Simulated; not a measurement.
# TeSe5Cu, PBEsol: a self-consistent calculation at fixed positions

Program: an electronic-structure code (development build), plane waves with its own PAW datasets. The cell is a known structure type with other elements put in, at an estimated volume. It was generated, and needn't be a real material.

## Input

Lengths are in Å, energies in eV and positions fractional. Keys for the starting density, mixing and convergence are left out.

```yaml
crystal:
  lattice:
    - [7.019046, 0.0, 0.0]
    - [0.040763, 6.312704, 0.0]
    - [-0.716612, -1.416564, 4.42385]
  atoms:
    - { symbol: Te, position: [0.0, 0.0, 0.0] }
    - { symbol: Se, position: [0.1389, 0.2717, 0.8031] }
    - { symbol: Se, position: [0.8611, 0.7283, 0.1969] }
    - { symbol: Se, position: [0.5, 0.5, 0.5] }
    - { symbol: Se, position: [0.686, 0.1416, 0.8871] }
    - { symbol: Se, position: [0.314, 0.8584, 0.1129] }
    - { symbol: Cu, position: [0.5, 0.5, 0.0] }
kpoints:
  mp_grid: { grid: [3, 3, 4], shift: [0.5, 0.0, 0.0] }
magnetization:
  spin_polarized: false
scf:
  occupations: { method: cold, width: 0.0119 }
  lower_state_search: "off"
hamiltonian:
  pseudopotentials: { kind: paw }
  xc: pbesol
basis:
  ecutwfc: 420
```

## Result

- Free energy: -40606.6051 eV per cell, -5800.9436 eV per atom (its zero depends on the PAW datasets)
- Energy extrapolated to zero smearing: -40606.6052 eV per cell
- Valence electrons: 115
- k-points at the start of the run: 19
- Spin: not polarised

Electrons near each atom are the smooth valence density's integral over a sphere (radii in Å: Te 1.40, Se 1.40, Cu 1.40). The spheres may overlap, only waves up to 11 Å⁻¹ are summed, and the values aren't ionic charges.

| Atom | Electrons |
|---|---|
| Te 1 | 14.31 |
| Se 2 | 14.85 |
| Se 3 | 14.85 |
| Se 4 | 14.82 |
| Se 5 | 14.89 |
| Se 6 | 14.89 |
| Cu 7 | 18.55 |

Long-wave Fourier components of the smooth valence density, as its integral over the cell times exp(-iG·r), in electrons:

| h k l | d, Å | Re | Im |
|---|---|---|---|
| 1 0 0 | 6.931 | -11.1 | 0.00 |
| 0 1 0 | 6.012 | -4.20 | 0.00 |
| 1 -1 0 | 4.639 | 34.5 | 0.00 |
| 1 1 0 | 4.450 | 31.7 | 0.00 |
| 0 0 1 | 4.424 | 43.8 | 0.00 |
| 0 1 -1 | 4.232 | -17.7 | 0.00 |
| 1 0 -1 | 4.029 | 2.68 | 0.00 |
| 1 1 -1 | 3.825 | 18.1 | 0.00 |
| 1 0 1 | 3.488 | 7.76 | 0.00 |
| 2 0 0 | 3.465 | 16.9 | 0.00 |
| 1 -1 1 | 3.431 | -18.6 | 0.00 |
| 0 1 1 | 3.136 | 47.6 | 0.00 |
| 2 -1 0 | 3.059 | 8.35 | 0.00 |
| 1 -1 -1 | 3.013 | 21.0 | 0.00 |

This state isn't known to be the ground state.
